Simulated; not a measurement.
# Ba2O6MnW, r2SCAN: a self-consistent calculation at fixed positions

Program: an electronic-structure code (development build), plane waves with its own PAW datasets. The cell is strained, with displaced atoms. It was generated, and needn't be a real material.

## Input

Lengths are in Å, energies in eV and positions fractional. Keys for the starting density, mixing and convergence are left out.

```yaml
crystal:
  lattice:
    - [-0.022902, 3.936537, 4.030602]
    - [4.04046, -0.098974, 4.106673]
    - [3.911545, 3.883693, 0.029941]
  atoms:
    - { symbol: Ba, position: [0.252939, 0.2409, 0.256578] }
    - { symbol: Ba, position: [0.772569, 0.738176, 0.748046] }
    - { symbol: O, position: [0.760332, 0.235038, 0.244609] }
    - { symbol: O, position: [0.223523, 0.758123, 0.287478] }
    - { symbol: O, position: [0.252495, 0.736831, 0.779066] }
    - { symbol: O, position: [0.719607, 0.263641, 0.762677] }
    - { symbol: O, position: [0.231868, 0.268489, 0.724626] }
    - { symbol: O, position: [0.750356, 0.757283, 0.251754] }
    - { symbol: Mn, position: [0.010707, 0.984989, 0.998693] }
    - { symbol: W, position: [0.484853, 0.503447, 0.501215] }
kpoints:
  mp_grid: { grid: [4, 4, 4], shift: [0.5, 0.0, 0.5] }
magnetization:
  spin_polarized: false
scf:
  occupations: { method: fermi_dirac }
  lower_state_search: "off"
hamiltonian:
  pseudopotentials: { kind: paw }
  xc: r2scan
basis:
  ecutwfc: 500
```

## Result

- Free energy: -29650.6774 eV per cell, -2965.0677 eV per atom (its zero depends on the PAW datasets)
- Energy extrapolated to zero smearing: -29650.5901 eV per cell
- Valence electrons: 85
- k-points at the start of the run: 32
- Spin: not polarised

Electrons near each atom are the smooth valence density's integral over a sphere (radii in Å: Ba 1.40, O 0.95, Mn 1.40, W 1.40). The spheres may overlap, only waves up to 11 Å⁻¹ are summed, and the values aren't ionic charges.

| Atom | Electrons |
|---|---|
| Ba 1 | 7.44 |
| Ba 2 | 7.45 |
| O 3 | 5.71 |
| O 4 | 5.81 |
| O 5 | 5.77 |
| O 6 | 5.74 |
| O 7 | 5.76 |
| O 8 | 5.72 |
| Mn 9 | 15.21 |
| W 10 | 12.92 |

Long-wave Fourier components of the smooth valence density, as the integral over the cell of the density times exp(-iG·r), in electrons:

| h k l | d, Å | Re | Im |
|---|---|---|---|
| 0 1 0 | 4.736 | 1.67 | 1.42 |
| 1 0 0 | 4.619 | 3.90 | -1.78 |
| 1 1 1 | 4.580 | 3.43 | -0.11 |
| 0 0 1 | 4.536 | 1.52 | 0.16 |
| 1 1 0 | 4.052 | 20.8 | 3.07 |
| 0 1 1 | 3.984 | 20.6 | -2.12 |
| 1 0 1 | 3.957 | 20.6 | 1.01 |
| 1 2 1 | 2.879 | 14.3 | 0.58 |
| 1 -1 0 | 2.863 | 14.3 | -1.57 |
| 0 1 -1 | 2.847 | 14.2 | 3.26 |
| 2 1 1 | 2.816 | 14.0 | -2.50 |
| 1 0 -1 | 2.805 | 13.3 | 2.26 |
| 1 1 2 | 2.756 | 13.7 | 4.14 |
| 1 2 0 | 2.469 | 3.03 | 0.76 |

This state isn't known to be the ground state. Spin polarisation was switched off, and a magnetic state may lie much lower.
